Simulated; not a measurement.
# TaTe3, r2SCAN: a self-consistent calculation at fixed positions

Program: an electronic-structure code (development build), plane waves with its own PAW datasets. The cell is a known structure type with other elements put in, then strained and with its atoms displaced. It was generated, and needn't be a real material.

## Input

Lengths are in Å, energies in eV and positions fractional. Keys for the starting density, mixing and convergence are left out.

```yaml
crystal:
  lattice:
    - [5.491875, -0.029277, 0.065951]
    - [-0.029277, 5.157869, 0.039571]
    - [0.065951, 0.039571, 5.153415]
  atoms:
    - { symbol: Ta, position: [0.999045, 0.975917, 0.007703] }
    - { symbol: Te, position: [0.500061, 0.992897, 0.016309] }
    - { symbol: Te, position: [0.001658, 0.494742, 0.996254] }
    - { symbol: Te, position: [0.998673, 0.006791, 0.514698] }
kpoints:
  mp_grid: { grid: [4, 4, 4], shift: [0.0, 0.5, 0.0] }
magnetization:
  spin_polarized: false
scf:
  occupations: { method: gaussian, width: 0.02 }
  lower_state_search: "off"
hamiltonian:
  pseudopotentials: { kind: paw }
  xc: r2scan
basis:
  ecutwfc: 500
```

## Result

- Free energy: -30927.8245 eV per cell, -7731.9561 eV per atom (its zero depends on the PAW datasets)
- Energy extrapolated to zero smearing: -30927.8240 eV per cell
- Valence electrons: 61
- k-points at the start of the run: 32
- Spin: not polarised

Electrons near each atom are the smooth valence density's integral over a sphere (radii in Å: Ta 1.40, Te 1.40). The spheres may overlap, only waves up to 11 Å⁻¹ are summed, and the values aren't ionic charges.

| Atom | Electrons |
|---|---|
| Ta 1 | 11.42 |
| Te 2 | 14.14 |
| Te 3 | 14.28 |
| Te 4 | 14.26 |

Long-wave Fourier components of the smooth valence density, as its integral over the cell times exp(-iG·r), in electrons:

| h k l | d, Å | Re | Im |
|---|---|---|---|
| 1 0 0 | 5.490 | 23.5 | 0.04 |
| 0 1 0 | 5.157 | 22.9 | 1.14 |
| 0 0 1 | 5.152 | 23.0 | -0.31 |
| 1 0 1 | 3.804 | -2.85 | 1.89 |
| 1 -1 0 | 3.780 | -3.03 | 0.33 |
| 1 1 0 | 3.738 | -3.04 | 0.19 |
| 1 0 -1 | 3.711 | -2.85 | -2.17 |
| 0 1 1 | 3.673 | -2.89 | 1.09 |
| 0 1 -1 | 3.617 | -3.21 | 2.51 |
| 1 1 1 | 3.067 | -21.9 | 2.10 |
| 1 -1 1 | 3.056 | -21.9 | 0.68 |
| 1 -1 -1 | 3.039 | -21.7 | -1.96 |
| 1 1 -1 | 2.986 | -21.6 | -0.55 |
| 2 0 0 | 2.745 | 31.8 | 0.03 |

This state isn't known to be the ground state.
